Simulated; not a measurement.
# O6NSr2Ni, HSE06: a self-consistent calculation at fixed positions

Program: an electronic-structure code (development build), plane waves with its own PAW datasets. The cell is a known structure type with other elements put in, then strained and with its atoms displaced. It was generated, and needn't be a real material.

## Input

Lengths are in Å, energies in eV and positions fractional. Keys for the starting density, mixing and convergence are left out.

```yaml
crystal:
  lattice:
    - [0.010901, 5.390607, -0.070603]
    - [5.2894, 0.010901, 0.062444]
    - [2.605691, 2.751022, -3.855419]
  atoms:
    - { symbol: O, position: [0.220528, 0.29921, 0.003238] }
    - { symbol: O, position: [0.27885, 0.770011, 0.009178] }
    - { symbol: O, position: [0.772269, 0.695869, 0.01398] }
    - { symbol: O, position: [0.698531, 0.213677, 0.00661] }
    - { symbol: O, position: [0.25916, 0.253838, 0.4687] }
    - { symbol: O, position: [0.745395, 0.745424, 0.511679] }
    - { symbol: "N", position: [0.500176, 0.519187, 0.981033] }
    - { symbol: Sr, position: [0.767053, 0.254371, 0.486501] }
    - { symbol: Sr, position: [0.255425, 0.750276, 0.513217] }
    - { symbol: Ni, position: [0.999739, 0.012886, 0.9821] }
kpoints:
  mp_grid: { grid: [3, 2, 3], shift: [0, 0, 0] }
magnetization:
  spin_polarized: false
scf:
  occupations: { method: cold, width: 0.1797 }
hamiltonian:
  pseudopotentials: { kind: paw }
  xc: hse06
basis:
  ecutwfc: 420
```

## Result

The hybrid ran on the mesh above. Its free energy and density were then corrected to a 4×4×5 mesh, by adding the change that a PBE run showed between the two meshes.

- Free energy: -16707.6997 eV per cell, -1670.7700 eV per atom (its zero depends on the PAW datasets)
- Valence electrons: 79
- k-points at the start of the run: 10
- Spin: not polarised

Electrons near each atom are the smooth valence density's integral over a sphere (radii in Å: O 0.95, N 1.02, Sr 1.40, Ni 1.38). The spheres may overlap, only waves up to 11 Å⁻¹ are summed, and the values aren't ionic charges.

| Atom | Electrons |
|---|---|
| O 1 | 5.57 |
| O 2 | 5.57 |
| O 3 | 5.55 |
| O 4 | 5.55 |
| O 5 | 5.55 |
| O 6 | 5.56 |
| N 7 | 4.23 |
| Sr 8 | 8.13 |
| Sr 9 | 8.12 |
| Ni 10 | 18.07 |

Long-wave Fourier components of the smooth valence density, as its integral over the cell times exp(-iG·r), in electrons:

| h k l | d, Å | Re | Im |
|---|---|---|---|
| 1 0 1 | 4.471 | 10.5 | 1.11 |
| 0 1 0 | 4.407 | 9.58 | -0.76 |
| 1 0 0 | 4.362 | 10.6 | -0.15 |
| 0 1 1 | 4.312 | 8.37 | 0.55 |
| 0 0 1 | 3.850 | 16.2 | 0.40 |
| 1 1 1 | 3.783 | 15.4 | 2.80 |
| 1 -1 0 | 3.766 | 15.0 | 1.97 |
| 1 -1 1 | 2.740 | 14.0 | 2.24 |
| 1 1 2 | 2.700 | 14.3 | 1.34 |
| 1 1 0 | 2.696 | 14.3 | -1.35 |
| 2 0 1 | 2.695 | 16.5 | 0.32 |
| 1 -1 -1 | 2.646 | 14.0 | -0.32 |
| 0 2 1 | 2.644 | 16.8 | -0.88 |
| 1 0 2 | 2.341 | 9.72 | 2.30 |

This state isn't known to be the ground state.
